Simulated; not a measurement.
# OH2, r2SCAN: a self-consistent calculation at fixed positions

Program: an electronic-structure code (development build), plane waves with its own PAW datasets. The system is an isolated atom, molecule or cluster in a periodic box.

## Input

Lengths are in Å, energies in eV and positions fractional. Keys for the starting density, mixing and convergence are left out.

```yaml
crystal:
  lattice:
    - [8.560735, 0.0, 0.0]
    - [0.0, 8.456012, 0.0]
    - [0.0, 0.0, 9.311527]
  atoms:
    - { symbol: O, position: [0.468881977, 0.534670597, 0.489538343] }
    - { symbol: H, position: [0.540362961, 0.481008139, 0.422576331] }
    - { symbol: H, position: [0.459637039, 0.465329403, 0.577423669] }
kpoints:
  mp_grid: { grid: [1, 1, 1], shift: [0.0, 0.0, 0.0] }
magnetization:
  spin_polarized: false
scf:
  occupations: { method: fermi_dirac }
  lower_state_search: "off"
hamiltonian:
  pseudopotentials: { kind: paw }
  xc: r2scan
basis:
  ecutwfc: 500
```

## Result

- Free energy: -600.2918 eV per cell, -200.0973 eV per atom (its zero depends on the PAW datasets)
- Energy extrapolated to zero smearing: -600.2918 eV per cell
- Valence electrons: 8
- k-points at the start of the run: 1
- Spin: not polarised

Electrons near each atom are the smooth valence density's integral over a sphere (radii in Å: O 0.95, H 0.66). The spheres may overlap, only waves up to 11 Å⁻¹ are summed, and the values aren't ionic charges.

| Atom | Electrons |
|---|---|
| O 1 | 5.92 |
| H 2 | 1.01 |
| H 3 | 0.95 |

Long-wave Fourier components of the smooth valence density, as its integral over the cell times exp(-iG·r), in electrons:

| h k l | d, Å | Re | Im |
|---|---|---|---|
| 0 0 1 | 9.312 | -7.54 | -0.42 |
| 1 0 0 | 8.561 | -7.44 | -1.23 |
| 0 1 0 | 8.456 | -7.43 | 1.15 |
| 1 0 1 | 6.302 | 7.04 | 1.56 |
| 1 0 -1 | 6.302 | 7.00 | 0.79 |
| 0 1 1 | 6.260 | 7.10 | -0.72 |
| 0 1 -1 | 6.260 | 6.91 | -1.51 |
| 1 1 0 | 6.016 | 7.14 | 0.07 |
| 1 -1 0 | 6.016 | 6.70 | 2.21 |
| 1 1 1 | 5.053 | -6.86 | -0.44 |
| 1 1 -1 | 5.053 | -6.63 | 0.36 |
| 1 -1 1 | 5.053 | -6.25 | -2.47 |
| 1 -1 -1 | 5.053 | -6.39 | -1.81 |
| 0 0 2 | 4.656 | 6.33 | 0.74 |

This state isn't known to be the ground state.
